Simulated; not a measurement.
# MnGa2O6, a composed functional: a self-consistent calculation at fixed positions

Program: an electronic-structure code (development build), plane waves with its own PAW datasets. The cell is a slab in vacuum. It was generated, and needn't be a real material.

## Input

Lengths are in Å, energies in eV and positions fractional. Keys for the starting density, mixing and convergence are left out.

```yaml
crystal:
  lattice:
    - [4.817574, 0.0, 0.0]
    - [-2.482574, -4.225448, 0.0]
    - [0.0, 0.0, 20.39998459]
  atoms:
    - { symbol: Mn, position: [0.000751, 0.990186, 0.47757407], spin: 4.5 }
    - { symbol: Ga, position: [0.635632, 0.318554, 0.58333302] }
    - { symbol: Ga, position: [0.29702, 0.641621, 0.58021171] }
    - { symbol: O, position: [0.989801, 0.341937, 0.53581007] }
    - { symbol: O, position: [0.346776, 0.977023, 0.53959896] }
    - { symbol: O, position: [0.613175, 0.624346, 0.53466044] }
    - { symbol: O, position: [0.651573, 0.996199, 0.41666698] }
    - { symbol: O, position: [0.003756, 0.627732, 0.42043491] }
    - { symbol: O, position: [0.3466, 0.368197, 0.41826373] }
kpoints:
  mp_grid: { grid: [4, 4, 1], shift: [0.0, 0.0, 0.0] }
magnetization:
  spin_polarized: true
scf:
  occupations: { method: fermi_dirac }
hamiltonian:
  pseudopotentials: { kind: paw }
  xc:
    exchange: { pbe: { weight: 1.0, kappa: 1.265, mu: 0.2159 } }
    correlation: { pbesol: 1.0 }
efield:
  axis: 3
  dipole_correction: true
basis:
  ecutwfc: 420
```

## Result

- Free energy: -14892.9925 eV per cell, -1654.7769 eV per atom (its zero depends on the PAW datasets)
- Energy extrapolated to zero smearing: -14892.9097 eV per cell
- Valence electrons: 77
- k-points at the start of the run: 10
- Spin: collinear
- Total spin moment of the cell: about -0.9 μB

Electrons near each atom are the smooth valence density's integral over a sphere (radii in Å: Mn 1.40, Ga 1.40, O 0.95). The spheres may overlap, only waves up to 11 Å⁻¹ are summed, and the values aren't ionic charges. The spin moments are the program's own, from other spheres that don't overlap.

| Atom | Electrons | Spin moment, μB |
|---|---|---|
| Mn 1 | 14.14 | 3.21 |
| Ga 2 | 13.00 | -0.01 |
| Ga 3 | 13.61 | 0.00 |
| O 4 | 5.76 | -0.07 |
| O 5 | 5.81 | -0.04 |
| O 6 | 5.72 | -0.09 |
| O 7 | 5.18 | -1.23 |
| O 8 | 5.17 | -1.27 |
| O 9 | 5.17 | -1.28 |

Long-wave Fourier components of the smooth valence density, as its integral over the cell times exp(-iG·r), in electrons:

| h k l | d, Å | Re | Im |
|---|---|---|---|
| 0 0 1 | 20.400 | -70.0 | 5.78 |
| 0 0 2 | 10.200 | 51.4 | -10.1 |
| 0 0 3 | 6.800 | -26.8 | 12.0 |
| 0 0 4 | 5.100 | 2.96 | -11.7 |
| 0 1 0 | 4.225 | -2.33 | -0.59 |
| 1 -1 0 | 4.217 | -1.14 | 0.38 |
| 1 0 0 | 4.154 | -0.47 | -2.79 |
| 0 1 1 | 4.138 | 1.75 | -6.00 |
| 0 1 -1 | 4.138 | -0.08 | 6.60 |
| 1 -1 1 | 4.129 | 0.87 | -6.69 |
| 1 -1 -1 | 4.129 | -1.44 | 5.92 |
| 0 0 5 | 4.080 | 14.6 | 9.49 |
| 1 0 1 | 4.070 | 0.17 | -3.85 |
| 1 0 -1 | 4.070 | -1.94 | 8.97 |

This state isn't known to be the ground state.
